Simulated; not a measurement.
# Cu2TmGe2, PBE: a self-consistent calculation at fixed positions

Program: an electronic-structure code (development build), plane waves with its own PAW datasets. The cell matches entry 1533159 of the Crystallography Open Database, at 0.983 times its volume per atom.

## Input

Lengths are in Å, energies in eV and positions fractional. Keys for the starting density, mixing and convergence are left out.

```yaml
crystal:
  lattice:
    - [0.0, 3.9693, 0.0]
    - [3.9693, 0.0, 0.0]
    - [1.98465, 1.98465, -5.135451]
  atoms:
    - { symbol: Cu, position: [0.3823, 0.3823, 0.2354] }
    - { symbol: Cu, position: [0.6177, 0.6177, 0.7646] }
    - { symbol: Tm, position: [0.0, 0.0, 0.0] }
    - { symbol: Ge, position: [0.75, 0.25, 0.5] }
    - { symbol: Ge, position: [0.25, 0.75, 0.5] }
kpoints:
  mp_grid: { grid: [5, 5, 4], shift: [0.5, 0.5, 0.0] }
magnetization:
  spin_polarized: false
scf:
  occupations: { method: fermi_dirac }
  lower_state_search: "off"
hamiltonian:
  pseudopotentials: { kind: paw }
  xc: pbe
basis:
  ecutwfc: 420
```

## Result

- Free energy: -34753.0765 eV per cell, -6950.6153 eV per atom (its zero depends on the PAW datasets)
- Energy extrapolated to zero smearing: -34752.8753 eV per cell
- Valence electrons: 89
- k-points at the start of the run: 33
- Spin: not polarised

Electrons near each atom are the smooth valence density's integral over a sphere (radii in Å: Cu 1.40, Tm 1.40, Ge 1.40). The spheres may overlap, only waves up to 11 Å⁻¹ are summed, and the values aren't ionic charges.

| Atom | Electrons |
|---|---|
| Cu 1 | 18.89 |
| Cu 2 | 18.89 |
| Tm 3 | 20.80 |
| Ge 4 | 13.14 |
| Ge 5 | 13.14 |

Long-wave Fourier components of the smooth valence density, as its integral over the cell times exp(-iG·r), in electrons:

| h k l | d, Å | Re | Im |
|---|---|---|---|
| 0 0 1 | 5.136 | -1.22 | 0.00 |
| 0 1 0 | 3.702 | -5.88 | 0.00 |
| 0 1 1 | 3.702 | -5.87 | 0.00 |
| 1 0 0 | 3.702 | -5.88 | 0.00 |
| 1 0 1 | 3.702 | -5.87 | 0.00 |
| 1 1 1 | 2.807 | 24.7 | 0.00 |
| 1 -1 0 | 2.807 | 24.7 | 0.00 |
| 0 1 2 | 2.592 | 30.7 | 0.00 |
| 0 1 -1 | 2.592 | 30.7 | 0.00 |
| 1 0 2 | 2.592 | 30.7 | 0.00 |
| 1 0 -1 | 2.592 | 30.7 | 0.00 |
| 0 0 2 | 2.568 | 5.35 | 0.00 |
| 1 1 0 | 2.463 | 33.3 | 0.00 |
| 1 1 2 | 2.463 | 33.3 | 0.00 |

This state isn't known to be the ground state.
